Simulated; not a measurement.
# CuRh, a composed functional: a self-consistent calculation at fixed positions

Program: an electronic-structure code (development build), plane waves with its own PAW datasets. The cell is a known structure type with other elements put in, then strained and with its atoms displaced. It was generated, and needn't be a real material.

## Input

Lengths are in Å, energies in eV and positions fractional. Keys for the starting density, mixing and convergence are left out.

```yaml
crystal:
  lattice:
    - [3.757105, -0.025558, -0.054642]
    - [-0.060965, 3.717173, 0.041274]
    - [-0.089803, 0.005632, 3.688401]
  atoms:
    - { symbol: Cu, position: [0.98525, 0.995201, 0.977357] }
    - { symbol: Rh, position: [0.49089, 0.49189, 0.46175] }
kpoints:
  mp_grid: { grid: [5, 5, 5], shift: [0.5, 0.0, 0.0] }
magnetization:
  spin_polarized: false
scf:
  occupations: { method: gaussian, width: 0.108 }
  lower_state_search: "off"
hamiltonian:
  pseudopotentials: { kind: paw }
  xc: { exchange: r2scan, correlation: pbe }
basis:
  ecutwfc: 500
```

## Result

- Free energy: -13040.7378 eV per cell, -6520.3689 eV per atom (its zero depends on the PAW datasets)
- Energy extrapolated to zero smearing: -13040.7129 eV per cell
- Valence electrons: 36
- k-points at the start of the run: 63
- Spin: not polarised

Electrons near each atom are the smooth valence density's integral over a sphere (radii in Å: Cu 1.40, Rh 1.40). The spheres may overlap, only waves up to 11 Å⁻¹ are summed, and the values aren't ionic charges.

| Atom | Electrons |
|---|---|
| Cu 1 | 17.90 |
| Rh 2 | 15.63 |

Long-wave Fourier components of the smooth valence density, as its integral over the cell times exp(-iG·r), in electrons:

| h k l | d, Å | Re | Im |
|---|---|---|---|
| 1 0 0 | 3.754 | 3.32 | 0.76 |
| 0 1 0 | 3.717 | 3.38 | -0.16 |
| 0 0 1 | 3.686 | 3.59 | -0.72 |
| 1 0 -1 | 2.683 | 23.3 | -2.44 |
| 1 -1 0 | 2.672 | 23.3 | 0.92 |
| 0 1 1 | 2.633 | 22.6 | 5.07 |
| 1 1 0 | 2.611 | 22.8 | 2.68 |
| 0 1 -1 | 2.602 | 22.7 | -3.28 |
| 1 0 1 | 2.581 | 22.0 | 5.87 |
| 1 -1 -1 | 2.202 | 4.71 | 0.82 |
| 1 1 -1 | 2.150 | 4.65 | 0.75 |
| 1 -1 1 | 2.127 | 4.58 | 0.63 |
| 1 1 1 | 2.113 | 4.64 | 0.63 |
| 2 0 0 | 1.877 | 16.8 | 2.71 |

This state isn't known to be the ground state.
